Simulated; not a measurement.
# Si2HoCr2, PBE: a self-consistent calculation at fixed positions

Program: an electronic-structure code (development build), plane waves with its own PAW datasets. The cell is strained, with displaced atoms. It was generated, and needn't be a real material.

## Input

Lengths are in Å, energies in eV and positions fractional. Keys for the starting density, mixing and convergence are left out.

```yaml
crystal:
  lattice:
    - [0.000662, 3.838317, 0.086496]
    - [3.921599, 0.000662, -0.04061]
    - [2.016445, 1.801673, -5.244074]
  atoms:
    - { symbol: Si, position: [0.447758, 0.442176, 0.136105] }
    - { symbol: Si, position: [0.586192, 0.556466, 0.780825] }
    - { symbol: Ho, position: [0.945111, 0.002706, 0.991426] }
    - { symbol: Cr, position: [0.71932, 0.20189, 0.499752] }
    - { symbol: Cr, position: [0.269312, 0.689009, 0.514819] }
kpoints:
  mp_grid: { grid: [5, 5, 4], shift: [0.5, 0.5, 0.5] }
magnetization:
  spin_polarized: false
scf:
  occupations: { method: fermi_dirac }
  lower_state_search: "off"
hamiltonian:
  pseudopotentials: { kind: paw }
  xc: pbe
basis:
  ecutwfc: 420
```

## Result

- Free energy: -19342.6176 eV per cell, -3868.5235 eV per atom (its zero depends on the PAW datasets)
- Energy extrapolated to zero smearing: -19342.2586 eV per cell
- Valence electrons: 57
- k-points at the start of the run: 50
- Spin: not polarised

Electrons near each atom are the smooth valence density's integral over a sphere (radii in Å: Si 1.40, Ho 1.40, Cr 1.40). The spheres may overlap, only waves up to 11 Å⁻¹ are summed, and the values aren't ionic charges.

| Atom | Electrons |
|---|---|
| Si 1 | 3.99 |
| Si 2 | 4.38 |
| Ho 3 | 19.17 |
| Cr 4 | 13.42 |
| Cr 5 | 13.51 |

Long-wave Fourier components of the smooth valence density, as its integral over the cell times exp(-iG·r), in electrons:

| h k l | d, Å | Re | Im |
|---|---|---|---|
| 0 0 1 | 5.262 | -4.08 | 2.72 |
| 0 1 1 | 3.700 | 12.8 | -0.19 |
| 1 0 0 | 3.657 | 7.88 | 5.45 |
| 0 1 0 | 3.649 | 11.2 | -0.56 |
| 1 0 1 | 3.553 | 15.6 | 5.46 |
| 1 1 1 | 2.743 | -2.99 | -0.65 |
| 1 -1 0 | 2.740 | -2.85 | 9.55 |
| 1 0 -1 | 2.648 | 13.6 | 3.79 |
| 0 1 2 | 2.642 | 13.5 | 1.52 |
| 0 0 2 | 2.631 | 28.4 | -0.72 |
| 0 1 -1 | 2.588 | 13.2 | -0.25 |
| 1 0 2 | 2.533 | 6.69 | 5.55 |
| 1 -1 -1 | 2.478 | 27.0 | -0.80 |
| 1 1 0 | 2.450 | 26.5 | 9.48 |

This state isn't known to be the ground state.
